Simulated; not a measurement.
# N4P2Li2, a composed functional: a self-consistent calculation at fixed positions

Program: an electronic-structure code (development build), plane waves with its own PAW datasets. The cell is strained, with displaced atoms. It was generated, and needn't be a real material.

## Input

Lengths are in Å, energies in eV and positions fractional. Keys for the starting density, mixing and convergence are left out.

```yaml
crystal:
  lattice:
    - [-0.01638, 4.526363, 0.022627]
    - [4.603678, -0.01638, 0.088714]
    - [2.224636, 2.237389, -3.433849]
  atoms:
    - { symbol: "N", position: [0.368865, 0.289594, 0.744808] }
    - { symbol: "N", position: [0.69705, 0.123525, 0.256074] }
    - { symbol: "N", position: [0.876113, 0.951478, 0.751667] }
    - { symbol: "N", position: [0.038813, 0.631602, 0.24796] }
    - { symbol: P, position: [0.997912, 0.000498, 0.000582] }
    - { symbol: P, position: [0.749837, 0.250199, 0.504314] }
    - { symbol: Li, position: [0.507139, 0.500824, 0.992606] }
    - { symbol: Li, position: [0.246515, 0.744195, 0.502588] }
kpoints:
  mp_grid: { grid: [5, 5, 5], shift: [0.0, 0.5, 0.5] }
magnetization:
  spin_polarized: false
scf:
  occupations: { method: fermi_dirac }
  lower_state_search: "off"
hamiltonian:
  pseudopotentials: { kind: paw }
  xc: { exchange: { b88: 0.49, slater: 0.51 }, correlation: lda }
basis:
  ecutwfc: 420
```

## Result

- Free energy: -3444.7196 eV per cell, -430.5899 eV per atom (its zero depends on the PAW datasets)
- Energy extrapolated to zero smearing: -3444.7196 eV per cell
- Valence electrons: 36
- k-points at the start of the run: 63
- Spin: not polarised

Electrons near each atom are the smooth valence density's integral over a sphere (radii in Å: N 1.02, P 1.39, Li 1.40). The spheres may overlap, only waves up to 11 Å⁻¹ are summed, and the values aren't ionic charges.

| Atom | Electrons |
|---|---|
| N 1 | 5.43 |
| N 2 | 5.40 |
| N 3 | 5.42 |
| N 4 | 5.36 |
| P 5 | 8.00 |
| P 6 | 7.75 |
| Li 7 | 3.29 |
| Li 8 | 3.37 |

Long-wave Fourier components of the smooth valence density, as the integral over the cell of the density times exp(-iG·r), in electrons:

| h k l | d, Å | Re | Im |
|---|---|---|---|
| 0 1 0 | 3.912 | 3.29 | -2.90 |
| 1 0 0 | 3.815 | 3.03 | 3.09 |
| 1 0 1 | 3.779 | 3.35 | -2.69 |
| 0 1 1 | 3.773 | 3.10 | 3.11 |
| 0 0 1 | 3.487 | -0.19 | 0.18 |
| 1 -1 0 | 3.239 | 0.15 | -0.50 |
| 1 1 1 | 3.215 | 0.22 | -0.29 |
| 1 1 0 | 2.405 | 4.70 | 10.1 |
| 1 -1 1 | 2.397 | 4.81 | 10.0 |
| 1 -1 -1 | 2.350 | 5.12 | -9.89 |
| 1 1 2 | 2.324 | 5.08 | -9.30 |
| 0 2 1 | 2.300 | -3.39 | 0.21 |
| 2 0 1 | 2.263 | -3.40 | -0.42 |
| 0 1 -1 | 2.108 | -2.76 | -2.47 |

This state isn't known to be the ground state.
